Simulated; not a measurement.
# O6Bi2Ag2, r2SCAN: a self-consistent calculation at fixed positions

Program: an electronic-structure code (development build), plane waves with its own PAW datasets. The cell matches entry 1509237 of the Crystallography Open Database, at 1.004 times its volume per atom.

## Input

Lengths are in Å, energies in eV and positions fractional. Keys for the starting density, mixing and convergence are left out.

```yaml
crystal:
  lattice:
    - [5.647539, 0.0, 0.0]
    - [-2.82377, 4.890913, 0.0]
    - [0.0, -3.260605, 5.378898]
  atoms:
    - { symbol: O, position: [0.5375, 0.479, 0.7815] }
    - { symbol: O, position: [0.3025, 0.84, 0.7815] }
    - { symbol: O, position: [0.9415, 0.244, 0.7815] }
    - { symbol: O, position: [0.4625, 0.521, 0.2185] }
    - { symbol: O, position: [0.6975, 0.16, 0.2185] }
    - { symbol: O, position: [0.0585, 0.756, 0.2185] }
    - { symbol: Bi, position: [0.3404, 0.6808, 0.0212] }
    - { symbol: Bi, position: [0.6596, 0.3192, 0.9788] }
    - { symbol: Ag, position: [0.1312, 0.2624, 0.3936] }
    - { symbol: Ag, position: [0.8688, 0.7376, 0.6064] }
kpoints:
  mp_grid: { grid: [4, 4, 4], shift: [0.0, 0.0, 0.0] }
magnetization:
  spin_polarized: false
scf:
  occupations: { method: fermi_dirac }
  lower_state_search: "off"
hamiltonian:
  pseudopotentials: { kind: paw }
  xc: r2scan
basis:
  ecutwfc: 500
```

## Result

- Free energy: -43432.4824 eV per cell, -4343.2482 eV per atom (its zero depends on the PAW datasets)
- Energy extrapolated to zero smearing: -43432.4654 eV per cell
- Valence electrons: 104
- k-points at the start of the run: 14
- Spin: not polarised

Electrons near each atom are the smooth valence density's integral over a sphere (radii in Å: O 0.95, Bi 1.40, Ag 1.40). The spheres may overlap, only waves up to 11 Å⁻¹ are summed, and the values aren't ionic charges.

| Atom | Electrons |
|---|---|
| O 1 | 5.66 |
| O 2 | 5.66 |
| O 3 | 5.66 |
| O 4 | 5.66 |
| O 5 | 5.66 |
| O 6 | 5.66 |
| Bi 7 | 13.08 |
| Bi 8 | 13.08 |
| Ag 9 | 17.83 |
| Ag 10 | 17.83 |

Long-wave Fourier components of the smooth valence density, as its integral over the cell times exp(-iG·r), in electrons:

| h k l | d, Å | Re | Im |
|---|---|---|---|
| 0 0 1 | 5.379 | 3.75 | 0.00 |
| 0 1 -1 | 4.681 | 5.86 | 0.00 |
| 1 0 0 | 4.681 | 5.86 | 0.00 |
| 1 -1 0 | 4.681 | 5.86 | 0.00 |
| 0 1 0 | 4.183 | -15.3 | 0.00 |
| 1 0 -1 | 4.183 | -15.3 | 0.00 |
| 1 -1 1 | 4.183 | -15.3 | 0.00 |
| 0 1 -2 | 3.112 | -33.5 | 0.00 |
| 1 0 1 | 3.112 | -33.5 | 0.00 |
| 1 -1 -1 | 3.112 | -33.5 | 0.00 |
| 1 1 -1 | 2.824 | 27.0 | 0.00 |
| 1 -2 1 | 2.824 | 27.0 | 0.00 |
| 2 -1 0 | 2.824 | 27.0 | 0.00 |
| 0 1 1 | 2.694 | -15.5 | 0.00 |

This state isn't known to be the ground state.
